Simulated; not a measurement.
# Pt4Si4, PBE0: a self-consistent calculation at fixed positions

Program: an electronic-structure code (development build), plane waves with its own PAW datasets. The cell matches entry 9008940 of the Crystallography Open Database, at 1.035 times its volume per atom.

## Input

Lengths are in Å, energies in eV and positions fractional. Keys for the starting density, mixing and convergence are left out.

```yaml
crystal:
  lattice:
    - [6.000429, 0.0, 0.0]
    - [0.0, 5.659541, 0.0]
    - [0.0, 0.0, 3.644563]
  atoms:
    - { symbol: Pt, position: [0.195, 0.01, 0.25] }
    - { symbol: Pt, position: [0.805, 0.99, 0.75] }
    - { symbol: Pt, position: [0.695, 0.49, 0.75] }
    - { symbol: Pt, position: [0.305, 0.51, 0.25] }
    - { symbol: Si, position: [0.59, 0.195, 0.25] }
    - { symbol: Si, position: [0.41, 0.805, 0.75] }
    - { symbol: Si, position: [0.09, 0.305, 0.75] }
    - { symbol: Si, position: [0.91, 0.695, 0.25] }
kpoints:
  mp_grid: { grid: [2, 2, 4], shift: [0, 0, 0] }
magnetization:
  spin_polarized: false
scf:
  occupations: { method: gaussian, width: 0.0193 }
hamiltonian:
  pseudopotentials: { kind: paw }
  xc: pbe0
basis:
  ecutwfc: 420
```

## Result

The hybrid ran on the mesh above. Its free energy and density were then corrected to a 3×3×5 mesh, by adding the change that a PBE run showed between the two meshes.

- Free energy: -52641.2162 eV per cell, -6580.1520 eV per atom (its zero depends on the PAW datasets)
- Valence electrons: 88
- k-points at the start of the run: 12
- Spin: not polarised

Electrons near each atom are the smooth valence density's integral over a sphere (radii in Å: Pt 1.40, Si 1.40). The spheres may overlap, only waves up to 11 Å⁻¹ are summed, and the values aren't ionic charges.

| Atom | Electrons |
|---|---|
| Pt 1 | 17.26 |
| Pt 2 | 17.26 |
| Pt 3 | 17.26 |
| Pt 4 | 17.26 |
| Si 5 | 3.56 |
| Si 6 | 3.56 |
| Si 7 | 3.56 |
| Si 8 | 3.56 |

Long-wave Fourier components of the smooth valence density, as its integral over the cell times exp(-iG·r), in electrons:

| h k l | d, Å | Re | Im |
|---|---|---|---|
| 1 1 0 | 4.117 | 16.1 | 0.00 |
| 1 -1 0 | 4.117 | 16.1 | 0.00 |
| 1 0 1 | 3.115 | -39.8 | 0.00 |
| 1 0 -1 | 3.115 | 39.8 | 0.00 |
| 2 0 0 | 3.000 | -31.8 | 0.00 |
| 0 2 0 | 2.830 | 38.1 | 0.00 |
| 1 1 1 | 2.729 | 1.45 | 0.00 |
| 1 1 -1 | 2.729 | -1.45 | 0.00 |
| 1 -1 1 | 2.729 | -1.45 | 0.00 |
| 1 -1 -1 | 2.729 | 1.45 | 0.00 |
| 2 1 0 | 2.651 | -3.71 | 0.00 |
| 2 -1 0 | 2.651 | 3.71 | 0.00 |
| 1 2 0 | 2.559 | -3.54 | 0.00 |
| 1 -2 0 | 2.559 | 3.54 | 0.00 |

This state isn't known to be the ground state.
